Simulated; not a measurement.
# As2Ca3Cd2, HSE06: a self-consistent calculation at fixed positions

Program: an electronic-structure code (development build), plane waves with its own PAW datasets. The system is an isolated atom, molecule or cluster in a periodic box.

## Input

Lengths are in Å, energies in eV and positions fractional. Keys for the starting density, mixing and convergence are left out.

```yaml
crystal:
  lattice:
    - [12.970735, 0.0, 0.0]
    - [0.0, 14.801507, 0.0]
    - [0.0, 0.0, 13.735871]
  atoms:
    - { symbol: As, position: [0.498150969, 0.545497827, 0.486044834] }
    - { symbol: Ca, position: [0.675684682, 0.426502004, 0.492718717] }
    - { symbol: Ca, position: [0.580400652, 0.550932014, 0.693750185] }
    - { symbol: Cd, position: [0.580454255, 0.523659932, 0.306249815] }
    - { symbol: Ca, position: [0.377392907, 0.415820236, 0.371042689] }
    - { symbol: As, position: [0.324315318, 0.284201316, 0.505923853] }
    - { symbol: Cd, position: [0.455765945, 0.715798684, 0.552433505] }
kpoints:
  mp_grid: { grid: [1, 1, 1], shift: [0, 0, 0] }
magnetization:
  spin_polarized: false
scf:
  occupations: { method: cold, width: 0.0214 }
hamiltonian:
  pseudopotentials: { kind: paw }
  xc: hse06
basis:
  ecutwfc: 420
```

## Result

- Free energy: -31676.9116 eV per cell, -4525.2731 eV per atom (its zero depends on the PAW datasets)
- Valence electrons: 100
- k-points at the start of the run: 1
- Spin: not polarised

Electrons near each atom are the smooth valence density's integral over a sphere (radii in Å: As 1.40, Ca 1.40, Cd 1.40). The spheres may overlap, only waves up to 11 Å⁻¹ are summed, and the values aren't ionic charges.

| Atom | Electrons |
|---|---|
| As 1 | 14.06 |
| Ca 2 | 8.30 |
| Ca 3 | 8.26 |
| Cd 4 | 18.69 |
| Ca 5 | 8.39 |
| As 6 | 13.67 |
| Cd 7 | 18.64 |

Long-wave Fourier components of the smooth valence density, as its integral over the cell times exp(-iG·r), in electrons:

| h k l | d, Å | Re | Im |
|---|---|---|---|
| 0 1 0 | 14.802 | -66.6 | 5.64 |
| 0 0 1 | 13.736 | -74.3 | -10.9 |
| 1 0 0 | 12.971 | -76.6 | -2.95 |
| 0 1 1 | 10.068 | 35.5 | 13.1 |
| 0 1 -1 | 10.068 | 52.7 | -17.8 |
| 1 1 0 | 9.755 | 42.6 | -26.8 |
| 1 -1 0 | 9.755 | 62.5 | 4.24 |
| 1 0 1 | 9.431 | 58.3 | 18.2 |
| 1 0 -1 | 9.431 | 52.9 | 1.57 |
| 1 1 1 | 7.953 | -20.8 | 6.65 |
| 1 1 -1 | 7.953 | -32.5 | 25.3 |
| 1 -1 1 | 7.953 | -50.6 | -24.1 |
| 1 -1 -1 | 7.953 | -32.3 | 7.58 |
| 0 2 0 | 7.401 | 16.3 | -5.58 |

This state isn't known to be the ground state.
